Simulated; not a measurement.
# O7SrAl2B2, a composed functional: a self-consistent calculation at fixed positions

Program: an electronic-structure code (development build), plane waves with its own PAW datasets. The cell is strained, with displaced atoms. It was generated, and needn't be a real material.

## Input

Lengths are in Å, energies in eV and positions fractional. Keys for the starting density, mixing and convergence are left out.

```yaml
crystal:
  lattice:
    - [2.418576, 4.181978, 0.000266]
    - [-2.447211, 4.198511, -0.011762]
    - [0.029114, -2.804291, 7.905437]
  atoms:
    - { symbol: O, position: [0.504762, 0.494718, 0.498482] }
    - { symbol: O, position: [0.31806, 0.964899, 0.795451] }
    - { symbol: O, position: [0.521312, 0.318341, 0.792342] }
    - { symbol: O, position: [0.961804, 0.509514, 0.792717] }
    - { symbol: O, position: [0.483288, 0.036021, 0.20521] }
    - { symbol: O, position: [0.039717, 0.676585, 0.204113] }
    - { symbol: O, position: [0.680134, 0.484498, 0.209775] }
    - { symbol: Sr, position: [0.003461, 0.000126, 0.998677] }
    - { symbol: Al, position: [0.574553, 0.570317, 0.708569] }
    - { symbol: Al, position: [0.425087, 0.430241, 0.288594] }
    - { symbol: B, position: [0.733611, 0.739412, 0.206607] }
    - { symbol: B, position: [0.270609, 0.258304, 0.79274] }
kpoints:
  mp_grid: { grid: [4, 4, 3], shift: [0.0, 0.5, 0.5] }
magnetization:
  spin_polarized: false
scf:
  occupations: { method: fermi_dirac, width: 0.0182 }
  lower_state_search: "off"
hamiltonian:
  pseudopotentials: { kind: paw }
  xc: { exchange: { pbe: 0.33, slater: 0.67 }, correlation: lda }
basis:
  ecutwfc: 420
```

## Result

- Free energy: -8798.7034 eV per cell, -733.2253 eV per atom (its zero depends on the PAW datasets)
- Energy extrapolated to zero smearing: -8798.7034 eV per cell
- Valence electrons: 64
- k-points at the start of the run: 24
- Spin: not polarised

Electrons near each atom are the smooth valence density's integral over a sphere (radii in Å: O 0.95, Sr 1.40, Al 1.40, B 1.15). The spheres may overlap, only waves up to 11 Å⁻¹ are summed, and the values aren't ionic charges.

| Atom | Electrons |
|---|---|
| O 1 | 5.89 |
| O 2 | 5.99 |
| O 3 | 5.96 |
| O 4 | 5.97 |
| O 5 | 5.98 |
| O 6 | 5.98 |
| O 7 | 5.95 |
| Sr 8 | 8.06 |
| Al 9 | 5.05 |
| Al 10 | 5.14 |
| B 11 | 5.45 |
| B 12 | 5.47 |

Long-wave Fourier components of the smooth valence density, as its integral over the cell times exp(-iG·r), in electrons:

| h k l | d, Å | Re | Im |
|---|---|---|---|
| 0 0 1 | 7.902 | 12.3 | 0.01 |
| 0 1 0 | 4.151 | -6.01 | -0.50 |
| 1 0 0 | 4.133 | -6.02 | 0.13 |
| 1 1 -1 | 4.128 | -6.09 | -0.30 |
| 0 1 -1 | 3.983 | 2.47 | -0.06 |
| 1 0 -1 | 3.951 | 2.89 | -0.63 |
| 0 0 2 | 3.951 | -19.7 | 0.15 |
| 1 1 0 | 3.947 | 2.48 | -0.49 |
| 1 0 1 | 3.429 | 16.7 | -0.24 |
| 0 1 1 | 3.429 | 17.4 | 0.44 |
| 1 1 -2 | 3.426 | 16.4 | -0.18 |
| 0 1 -2 | 3.161 | 0.48 | 0.13 |
| 1 0 -2 | 3.137 | 0.73 | -0.09 |
| 1 1 1 | 3.135 | 0.30 | -0.02 |

This state isn't known to be the ground state.
